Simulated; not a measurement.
# SnAs2S6Dy2, a composed functional: a self-consistent calculation at fixed positions

Program: an electronic-structure code (development build), plane waves with its own PAW datasets. The cell is a known structure type with other elements put in, at an estimated volume. It was generated, and needn't be a real material.

## Input

Lengths are in Å, energies in eV and positions fractional. Keys for the starting density, mixing and convergence are left out.

```yaml
crystal:
  lattice:
    - [3.236332, 5.605488, 0.0]
    - [-3.236332, 5.605488, 0.0]
    - [0.0, 0.0, 6.941948]
  atoms:
    - { symbol: Sn, position: [0.0, 0.0, 0.0] }
    - { symbol: As, position: [0.3333, 0.3334, 0.0665] }
    - { symbol: As, position: [0.6667, 0.6666, 0.9335] }
    - { symbol: S, position: [0.1163, 0.2205, 0.2262] }
    - { symbol: S, position: [0.6632, 0.1163, 0.2262] }
    - { symbol: S, position: [0.2205, 0.6632, 0.2262] }
    - { symbol: S, position: [0.8837, 0.7795, 0.7738] }
    - { symbol: S, position: [0.3368, 0.8837, 0.7738] }
    - { symbol: S, position: [0.7795, 0.3368, 0.7738] }
    - { symbol: Dy, position: [0.3333, 0.3334, 0.6033] }
    - { symbol: Dy, position: [0.6667, 0.6666, 0.3967] }
kpoints:
  mp_grid: { grid: [3, 3, 3], shift: [0.0, 0.0, 0.5] }
magnetization:
  spin_polarized: false
scf:
  occupations: { method: fermi_dirac }
  lower_state_search: standard
hamiltonian:
  pseudopotentials: { kind: paw }
  xc: { exchange: r2scan, correlation: pbe }
total_charge: -2
basis:
  ecutwfc: 500
```

## Result

- Free energy: -42410.9738 eV per cell, -3855.5431 eV per atom (its zero depends on the PAW datasets)
- Energy extrapolated to zero smearing: -42410.5707 eV per cell
- Valence electrons: 122
- k-points at the start of the run: 14
- Spin: not polarised

Electrons near each atom are the smooth valence density's integral over a sphere (radii in Å: Sn 1.40, As 1.40, S 1.32, Dy 1.40). The spheres may overlap, only waves up to 11 Å⁻¹ are summed, and the values aren't ionic charges.

| Atom | Electrons |
|---|---|
| Sn 1 | 12.62 |
| As 2 | 14.60 |
| As 3 | 14.60 |
| S 4 | 5.61 |
| S 5 | 5.61 |
| S 6 | 5.61 |
| S 7 | 5.61 |
| S 8 | 5.61 |
| S 9 | 5.61 |
| Dy 10 | 17.86 |
| Dy 11 | 17.86 |

Long-wave Fourier components of the smooth valence density, as its integral over the cell times exp(-iG·r), in electrons:

| h k l | d, Å | Re | Im |
|---|---|---|---|
| 0 0 1 | 6.942 | 13.4 | 0.00 |
| 0 1 0 | 5.606 | -14.6 | 0.00 |
| 1 0 0 | 5.606 | -14.5 | 0.00 |
| 1 1 0 | 5.606 | -14.5 | 0.00 |
| 0 1 1 | 4.361 | 13.6 | 0.00 |
| 0 1 -1 | 4.361 | 10.8 | 0.00 |
| 1 0 1 | 4.361 | 13.6 | 0.00 |
| 1 0 -1 | 4.361 | 10.8 | 0.00 |
| 1 1 1 | 4.361 | 10.8 | 0.00 |
| 1 1 -1 | 4.361 | 13.6 | 0.00 |
| 0 0 2 | 3.471 | 12.3 | 0.00 |
| 1 -1 0 | 3.236 | 49.7 | 0.00 |
| 1 2 0 | 3.236 | 49.7 | 0.00 |
| 2 1 0 | 3.236 | 49.7 | 0.00 |

This state isn't known to be the ground state.
